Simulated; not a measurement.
# O9C3Eu2Hf2, a composed functional: a self-consistent calculation at fixed positions

Program: an electronic-structure code (development build), plane waves with its own PAW datasets. The cell is a known structure type with other elements put in, at an estimated volume. It was generated, and needn't be a real material.

## Input

Lengths are in Å, energies in eV and positions fractional. Keys for the starting density, mixing and convergence are left out.

```yaml
crystal:
  lattice:
    - [-5.055371, 0.0, 0.0]
    - [0.0, -5.626794, 3.623304]
    - [0.0, 5.626794, 3.623304]
  atoms:
    - { symbol: O, position: [0.5, 0.879, 0.2752] }
    - { symbol: O, position: [0.5, 0.2752, 0.879] }
    - { symbol: O, position: [0.2747, 0.87226, 0.56374] }
    - { symbol: O, position: [0.7253, 0.56374, 0.87226] }
    - { symbol: O, position: [0.7253, 0.87226, 0.56374] }
    - { symbol: O, position: [0.2747, 0.56374, 0.87226] }
    - { symbol: C, position: [0.5, 0.8768, 0.4672] }
    - { symbol: C, position: [0.5, 0.4672, 0.8768] }
    - { symbol: O, position: [0.0, 0.0437, 0.0437] }
    - { symbol: O, position: [0.0, 0.2116, 0.4142] }
    - { symbol: O, position: [0.0, 0.4142, 0.2116] }
    - { symbol: C, position: [0.0, 0.2273, 0.2273] }
    - { symbol: Eu, position: [0.0, 0.21475, 0.78111] }
    - { symbol: Eu, position: [0.0, 0.78111, 0.21475] }
    - { symbol: Hf, position: [0.5, 0.9293, 0.9293] }
    - { symbol: Hf, position: [0.0, 0.6154, 0.6154] }
kpoints:
  mp_grid: { grid: [4, 3, 3], shift: [0.0, 0.5, 0.5] }
magnetization:
  spin_polarized: false
scf:
  occupations: { method: fermi_dirac, width: 0.0968 }
  lower_state_search: standard
hamiltonian:
  pseudopotentials: { kind: paw }
  xc: { exchange: r2scan, correlation: pbesol }
basis:
  ecutwfc: 500
```

## Result

- Free energy: -54944.5065 eV per cell, -3434.0317 eV per atom (its zero depends on the PAW datasets)
- Energy extrapolated to zero smearing: -54944.3013 eV per cell
- Valence electrons: 152
- k-points at the start of the run: 12
- Spin: not polarised

Electrons near each atom are the smooth valence density's integral over a sphere (radii in Å: O 0.95, C 1.06, Eu 1.40, Hf 1.40). The spheres may overlap, only waves up to 11 Å⁻¹ are summed, and the values aren't ionic charges.

| Atom | Electrons |
|---|---|
| O 1 | 6.00 |
| O 2 | 6.00 |
| O 3 | 6.00 |
| O 4 | 6.00 |
| O 5 | 6.00 |
| O 6 | 6.00 |
| C 7 | 5.77 |
| C 8 | 5.77 |
| O 9 | 5.96 |
| O 10 | 5.99 |
| O 11 | 5.99 |
| C 12 | 5.76 |
| Eu 13 | 14.87 |
| Eu 14 | 14.87 |
| Hf 15 | 23.80 |
| Hf 16 | 23.94 |

Long-wave Fourier components of the smooth valence density, as its integral over the cell times exp(-iG·r), in electrons:

| h k l | d, Å | Re | Im |
|---|---|---|---|
| 0 0 1 | 6.093 | 11.6 | 24.6 |
| 0 1 0 | 6.093 | 11.6 | 24.6 |
| 0 1 -1 | 5.627 | 9.89 | 0.00 |
| 1 0 0 | 5.055 | 25.8 | 0.00 |
| 1 0 1 | 3.890 | -27.8 | -8.08 |
| 1 0 -1 | 3.890 | -27.8 | 8.08 |
| 1 1 0 | 3.890 | -27.8 | -8.08 |
| 1 -1 0 | 3.890 | -27.8 | 8.08 |
| 1 1 -1 | 3.760 | 2.50 | 0.00 |
| 1 -1 1 | 3.760 | 2.50 | 0.00 |
| 0 1 1 | 3.623 | 16.5 | -19.7 |
| 0 2 -1 | 3.331 | -5.22 | 2.38 |
| 0 1 -2 | 3.331 | -5.22 | -2.38 |
| 0 0 2 | 3.046 | -1.10 | 6.09 |

This state isn't known to be the ground state.
